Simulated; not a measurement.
# Cl8Mn2Au2, a composed functional: a self-consistent calculation at fixed positions

Program: an electronic-structure code (development build), plane waves with its own PAW datasets. The cell is a known structure type with other elements put in, then strained and with its atoms displaced. It was generated, and needn't be a real material.

## Input

Lengths are in Å, energies in eV and positions fractional. Keys for the starting density, mixing and convergence are left out.

```yaml
crystal:
  lattice:
    - [-0.115476, 4.182514, 0.165073]
    - [2.900807, -1.956186, 5.254644]
    - [9.796171, 1.583852, -5.515514]
  atoms:
    - { symbol: Cl, position: [0.316371, 0.129486, 0.138804] }
    - { symbol: Cl, position: [0.779152, 0.327013, 0.352449] }
    - { symbol: Cl, position: [0.645786, 0.863761, 0.852286] }
    - { symbol: Cl, position: [0.167849, 0.611977, 0.660865] }
    - { symbol: Cl, position: [0.24175, 0.336446, 0.922022] }
    - { symbol: Cl, position: [0.313682, 0.181294, 0.610877] }
    - { symbol: Cl, position: [0.818277, 0.666498, 0.063086] }
    - { symbol: Cl, position: [0.648014, 0.826744, 0.422453] }
    - { symbol: Mn, position: [0.762993, 0.232968, 0.768615] }
    - { symbol: Mn, position: [0.286364, 0.73375, 0.259397] }
    - { symbol: Au, position: [0.026998, 0.025234, 0.993233] }
    - { symbol: Au, position: [0.482348, 0.49776, 0.497751] }
kpoints:
  mp_grid: { grid: [5, 3, 2], shift: [0.0, 0.0, 0.5] }
magnetization:
  spin_polarized: false
scf:
  occupations: { method: cold, width: 0.0238 }
  lower_state_search: "off"
hamiltonian:
  pseudopotentials: { kind: paw }
  xc:
    exchange: { pbe: { weight: 1.0, kappa: 1.294, mu: 0.1528 } }
    correlation: pbe
basis:
  ecutwfc: 420
```

## Result

- Free energy: -42372.1135 eV per cell, -3531.0095 eV per atom (its zero depends on the PAW datasets)
- Energy extrapolated to zero smearing: -42372.1156 eV per cell
- Valence electrons: 124
- k-points at the start of the run: 15
- Spin: not polarised

Electrons near each atom are the smooth valence density's integral over a sphere (radii in Å: Cl 1.28, Mn 1.40, Au 1.40). The spheres may overlap, only waves up to 11 Å⁻¹ are summed, and the values aren't ionic charges.

| Atom | Electrons |
|---|---|
| Cl 1 | 6.40 |
| Cl 2 | 6.18 |
| Cl 3 | 6.23 |
| Cl 4 | 6.20 |
| Cl 5 | 6.44 |
| Cl 6 | 6.22 |
| Cl 7 | 6.20 |
| Cl 8 | 6.33 |
| Mn 9 | 13.84 |
| Mn 10 | 13.72 |
| Au 11 | 18.43 |
| Au 12 | 18.08 |

Long-wave Fourier components of the smooth valence density, as its integral over the cell times exp(-iG·r), in electrons:

| h k l | d, Å | Re | Im |
|---|---|---|---|
| 0 0 1 | 11.297 | 2.53 | 2.73 |
| 0 1 0 | 6.041 | -0.31 | -4.17 |
| 0 0 2 | 5.649 | 11.2 | 6.36 |
| 0 1 -1 | 5.382 | 9.42 | -5.89 |
| 0 1 1 | 5.274 | 53.1 | -1.71 |
| 0 1 -2 | 4.177 | -1.14 | -2.41 |
| 0 1 2 | 4.077 | -0.85 | 0.41 |
| 1 0 0 | 3.994 | -5.88 | -4.65 |
| 1 -1 0 | 3.881 | 10.6 | 7.21 |
| 1 0 1 | 3.870 | 15.1 | 4.32 |
| 1 -1 1 | 3.787 | 1.44 | -2.70 |
| 0 0 3 | 3.766 | 2.47 | -0.45 |
| 1 0 -1 | 3.668 | 41.7 | -4.24 |
| 1 -1 -1 | 3.564 | 12.7 | -4.45 |

This state isn't known to be the ground state.
